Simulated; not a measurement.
# O4H2Be2, r2SCAN: a self-consistent calculation at fixed positions

Program: an electronic-structure code (development build), plane waves with its own PAW datasets. The cell is a known structure type with other elements put in, then strained and with its atoms displaced. It was generated, and needn't be a real material.

## Input

Lengths are in Å, energies in eV and positions fractional. Keys for the starting density, mixing and convergence are left out.

```yaml
crystal:
  lattice:
    - [4.768408, 0.007669, 0.002834]
    - [0.006818, 4.186229, 0.013028]
    - [0.001723, 0.008911, 2.853435]
  atoms:
    - { symbol: O, position: [0.613975, 0.996097, 0.000364] }
    - { symbol: O, position: [0.106273, 0.99812, 0.485376] }
    - { symbol: H, position: [0.499973, 0.181056, 0.992752] }
    - { symbol: H, position: [0.993116, 0.822237, 0.452804] }
    - { symbol: Be, position: [0.991915, 0.253818, 0.993414] }
    - { symbol: Be, position: [0.49395, 0.741381, 0.50921] }
    - { symbol: O, position: [0.31565, 0.499729, 0.00397] }
    - { symbol: O, position: [0.804761, 0.518045, 0.500341] }
kpoints:
  mp_grid: { grid: [4, 4, 6], shift: [0.0, 0.0, 0.0] }
magnetization:
  spin_polarized: false
scf:
  occupations: { method: fermi_dirac }
  lower_state_search: "off"
hamiltonian:
  pseudopotentials: { kind: paw }
  xc: r2scan
basis:
  ecutwfc: 500
```

## Result

- Free energy: -2491.3645 eV per cell, -311.4206 eV per atom (its zero depends on the PAW datasets)
- Energy extrapolated to zero smearing: -2491.2517 eV per cell
- Valence electrons: 30
- k-points at the start of the run: 52
- Spin: not polarised

Electrons near each atom are the smooth valence density's integral over a sphere (radii in Å: O 0.95, H 0.66, Be 1.31). The spheres may overlap, only waves up to 11 Å⁻¹ are summed, and the values aren't ionic charges.

| Atom | Electrons |
|---|---|
| O 1 | 5.87 |
| O 2 | 5.90 |
| H 3 | 1.14 |
| H 4 | 1.22 |
| Be 5 | 2.30 |
| Be 6 | 2.60 |
| O 7 | 5.53 |
| O 8 | 5.54 |

Long-wave Fourier components of the smooth valence density, as its integral over the cell times exp(-iG·r), in electrons:

| h k l | d, Å | Re | Im |
|---|---|---|---|
| 1 0 0 | 4.768 | -0.19 | 0.38 |
| 0 1 0 | 4.186 | 0.65 | 0.77 |
| 1 1 0 | 3.151 | -0.04 | 0.19 |
| 1 -1 0 | 3.141 | 1.02 | -0.01 |
| 0 0 1 | 2.853 | 0.00 | -0.59 |
| 1 0 1 | 2.450 | -9.43 | -2.53 |
| 1 0 -1 | 2.447 | -8.81 | -1.76 |
| 2 0 0 | 2.384 | -2.75 | -2.37 |
| 0 1 1 | 2.365 | 0.12 | -1.72 |
| 0 1 -1 | 2.351 | -0.10 | -1.06 |
| 1 1 1 | 2.121 | -2.75 | 9.59 |
| 1 -1 -1 | 2.116 | -3.10 | 10.6 |
| 1 1 -1 | 2.109 | -2.71 | 10.2 |
| 1 -1 1 | 2.108 | -3.46 | 9.88 |

This state isn't known to be the ground state.
